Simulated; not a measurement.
# Cr2O4Ca4Br4, PBE: a self-consistent calculation at fixed positions

Program: an electronic-structure code (development build), plane waves with its own PAW datasets. The cell is a known structure type with other elements put in, at an estimated volume. It was generated, and needn't be a real material.

## Input

Lengths are in Å, energies in eV and positions fractional. Keys for the starting density, mixing and convergence are left out.

```yaml
crystal:
  lattice:
    - [1.94775314, 5.84325942, -8.67767941]
    - [3.89550628, 0.0, 0.0]
    - [-1.94775314, 1.94775314, 8.67767941]
  atoms:
    - { symbol: Cr, position: [0.0, 0.0, 0.0] }
    - { symbol: Cr, position: [0.5, 0.0, 0.5] }
    - { symbol: O, position: [0.25, 0.0, 0.25] }
    - { symbol: O, position: [0.75, 0.0, 0.75] }
    - { symbol: O, position: [0.0, 0.5, 0.0] }
    - { symbol: O, position: [0.5, 0.5, 0.5] }
    - { symbol: Ca, position: [0.29515, 0.4097, 0.11455] }
    - { symbol: Ca, position: [0.79515, 0.4097, 0.61455] }
    - { symbol: Ca, position: [0.20485, 0.5903, 0.38545] }
    - { symbol: Ca, position: [0.70485, 0.5903, 0.88545] }
    - { symbol: Br, position: [0.41465, 0.1707, 0.75605] }
    - { symbol: Br, position: [0.91465, 0.1707, 0.25605] }
    - { symbol: Br, position: [0.08535, 0.8293, 0.74395] }
    - { symbol: Br, position: [0.58535, 0.8293, 0.24395] }
kpoints:
  mp_grid: { grid: [3, 5, 3], shift: [0.5, 0.5, 0.0] }
magnetization:
  spin_polarized: false
scf:
  occupations: { method: gaussian, width: 0.2673 }
hamiltonian:
  pseudopotentials: { kind: paw }
  xc: pbe
basis:
  ecutwfc: 420
```

## Result

- Free energy: -27442.0731 eV per cell, -1960.1481 eV per atom (its zero depends on the PAW datasets)
- Energy extrapolated to zero smearing: -27441.8095 eV per cell
- Valence electrons: 120
- k-points at the start of the run: 23
- Spin: not polarised

Electrons near each atom are the smooth valence density's integral over a sphere (radii in Å: Cr 1.40, O 0.95, Ca 1.40, Br 1.40). The spheres may overlap, only waves up to 11 Å⁻¹ are summed, and the values aren't ionic charges.

| Atom | Electrons |
|---|---|
| Cr 1 | 14.07 |
| Cr 2 | 14.07 |
| O 3 | 5.72 |
| O 4 | 5.72 |
| O 5 | 5.72 |
| O 6 | 5.72 |
| Ca 7 | 8.49 |
| Ca 8 | 8.49 |
| Ca 9 | 8.49 |
| Ca 10 | 8.49 |
| Br 11 | 6.11 |
| Br 12 | 6.11 |
| Br 13 | 6.11 |
| Br 14 | 6.11 |

Long-wave Fourier components of the smooth valence density, as its integral over the cell times exp(-iG·r), in electrons:

| h k l | d, Å | Re | Im |
|---|---|---|---|
| 1 0 -1 | 8.678 | 51.4 | 0.00 |
| 2 0 -2 | 4.339 | 17.9 | 0.00 |
| 0 1 0 | 3.801 | 6.81 | 0.00 |
| 1 0 1 | 3.801 | 6.79 | 0.00 |
| 1 1 -1 | 3.801 | 6.81 | 0.00 |
| 2 0 0 | 3.801 | 6.79 | 0.00 |
| 0 0 2 | 3.231 | 9.50 | 0.00 |
| 2 1 -2 | 3.231 | 9.51 | 0.00 |
| 1 -1 -1 | 3.231 | 9.51 | 0.00 |
| 3 0 -1 | 3.231 | 9.50 | 0.00 |
| 3 0 -3 | 2.893 | 25.0 | 0.00 |
| 1 -1 1 | 2.755 | 31.1 | 0.00 |
| 2 1 0 | 2.755 | 31.1 | 0.00 |
| 0 1 -2 | 2.625 | 4.68 | 0.00 |

This state isn't known to be the ground state.
